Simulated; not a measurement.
# Se2B2N2, PBE: a self-consistent calculation at fixed positions

Program: an electronic-structure code (development build), plane waves with its own PAW datasets. The cell is a known structure type with other elements put in, then strained and with its atoms displaced. It was generated, and needn't be a real material.

## Input

Lengths are in Å, energies in eV and positions fractional. Keys for the starting density, mixing and convergence are left out.

```yaml
crystal:
  lattice:
    - [3.487826, 0.169549, -0.00556]
    - [1.46424, -5.59315, -0.099529]
    - [0.005157, -0.054405, -3.418244]
  atoms:
    - { symbol: Se, position: [0.139168, 0.727114, 0.744779] }
    - { symbol: Se, position: [0.862484, 0.282999, 0.253783] }
    - { symbol: B, position: [0.461962, 0.07278, 0.746355] }
    - { symbol: B, position: [0.528454, 0.922493, 0.248177] }
    - { symbol: "N", position: [0.343999, 0.332727, 0.750324] }
    - { symbol: "N", position: [0.675555, 0.666987, 0.250441] }
kpoints:
  mp_grid: { grid: [5, 3, 5], shift: [0.0, 0.0, 0.5] }
magnetization:
  spin_polarized: false
scf:
  occupations: { method: fermi_dirac }
  lower_state_search: "off"
hamiltonian:
  pseudopotentials: { kind: paw }
  xc: pbe
basis:
  ecutwfc: 420
```

## Result

- Free energy: -12010.3138 eV per cell, -2001.7190 eV per atom (its zero depends on the PAW datasets)
- Energy extrapolated to zero smearing: -12010.2672 eV per cell
- Valence electrons: 48
- k-points at the start of the run: 38
- Spin: not polarised

Electrons near each atom are the smooth valence density's integral over a sphere (radii in Å: Se 1.40, B 1.15, N 1.02). The spheres may overlap, only waves up to 11 Å⁻¹ are summed, and the values aren't ionic charges.

| Atom | Electrons |
|---|---|
| Se 1 | 14.79 |
| Se 2 | 14.78 |
| B 3 | 3.28 |
| B 4 | 3.31 |
| N 5 | 4.82 |
| N 6 | 4.85 |

Long-wave Fourier components of the smooth valence density, as its integral over the cell times exp(-iG·r), in electrons:

| h k l | d, Å | Re | Im |
|---|---|---|---|
| 0 1 0 | 5.655 | -5.11 | 0.22 |
| 1 0 0 | 3.417 | 8.12 | 0.05 |
| 0 0 1 | 3.417 | -0.66 | 0.00 |
| 1 1 0 | 3.234 | 7.99 | -0.44 |
| 0 1 1 | 2.968 | -14.1 | 0.59 |
| 0 1 -1 | 2.882 | 14.1 | -0.76 |
| 0 2 0 | 2.828 | -21.1 | 1.28 |
| 1 -1 0 | 2.690 | -13.0 | -0.86 |
| 1 2 0 | 2.439 | -12.0 | 0.70 |
| 1 0 -1 | 2.422 | -19.4 | 0.40 |
| 1 0 1 | 2.411 | 18.6 | -0.28 |
| 1 1 1 | 2.366 | -19.1 | 0.74 |
| 1 1 -1 | 2.332 | 18.2 | -0.82 |
| 0 2 1 | 2.215 | 3.15 | -0.31 |

This state isn't known to be the ground state.
